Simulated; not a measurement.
# NiRh2S4, PBE: a self-consistent calculation at fixed positions

Program: an electronic-structure code (development build), plane waves with its own PAW datasets. The cell is a known structure type with other elements put in, then strained and with its atoms displaced. It was generated, and needn't be a real material.

## Input

Lengths are in Å, energies in eV and positions fractional. Keys for the starting density, mixing and convergence are left out.

```yaml
crystal:
  lattice:
    - [-0.00078, 3.45393, -0.001109]
    - [5.931537, -0.001342, 0.008426]
    - [-2.773331, 1.729238, -5.13597]
  atoms:
    - { symbol: Ni, position: [0.005707, 0.002925, 0.989475] }
    - { symbol: Rh, position: [0.259806, 0.728773, 0.489375] }
    - { symbol: Rh, position: [0.726649, 0.303504, 0.534081] }
    - { symbol: S, position: [0.394927, 0.984063, 0.278326] }
    - { symbol: S, position: [0.625314, 0.027482, 0.73704] }
    - { symbol: S, position: [0.879913, 0.460879, 0.250092] }
    - { symbol: S, position: [0.119246, 0.560638, 0.762329] }
kpoints:
  mp_grid: { grid: [6, 4, 4], shift: [0.0, 0.0, 0.0] }
magnetization:
  spin_polarized: false
scf:
  occupations: { method: fermi_dirac }
  lower_state_search: "off"
hamiltonian:
  pseudopotentials: { kind: paw }
  xc: pbe
basis:
  ecutwfc: 420
```

## Result

- Free energy: -22255.9361 eV per cell, -3179.4194 eV per atom (its zero depends on the PAW datasets)
- Energy extrapolated to zero smearing: -22255.8670 eV per cell
- Valence electrons: 76
- k-points at the start of the run: 52
- Spin: not polarised

Electrons near each atom are the smooth valence density's integral over a sphere (radii in Å: Ni 1.38, Rh 1.40, S 1.32). The spheres may overlap, only waves up to 11 Å⁻¹ are summed, and the values aren't ionic charges.

| Atom | Electrons |
|---|---|
| Ni 1 | 17.91 |
| Rh 2 | 16.82 |
| Rh 3 | 16.72 |
| S 4 | 5.47 |
| S 5 | 5.54 |
| S 6 | 5.61 |
| S 7 | 5.70 |

Long-wave Fourier components of the smooth valence density, as its integral over the cell times exp(-iG·r), in electrons:

| h k l | d, Å | Re | Im |
|---|---|---|---|
| 0 1 0 | 5.215 | 9.88 | 0.64 |
| 0 0 1 | 5.131 | -12.9 | 3.18 |
| 0 1 -1 | 5.054 | 18.8 | -1.53 |
| 1 0 1 | 3.274 | 14.2 | 0.68 |
| 1 0 0 | 3.273 | 11.6 | -0.32 |
| 0 1 1 | 3.010 | 19.6 | -0.54 |
| 1 -1 1 | 2.985 | 29.7 | 2.23 |
| 1 1 0 | 2.984 | 28.8 | -1.47 |
| 0 2 -1 | 2.964 | 28.5 | -3.64 |
| 0 1 -2 | 2.918 | 14.4 | -2.20 |
| 0 2 0 | 2.608 | 3.12 | 2.22 |
| 1 1 1 | 2.601 | -11.2 | 3.29 |
| 1 -1 0 | 2.600 | -11.6 | -2.94 |
| 0 0 2 | 2.566 | 22.7 | -0.31 |

This state isn't known to be the ground state.
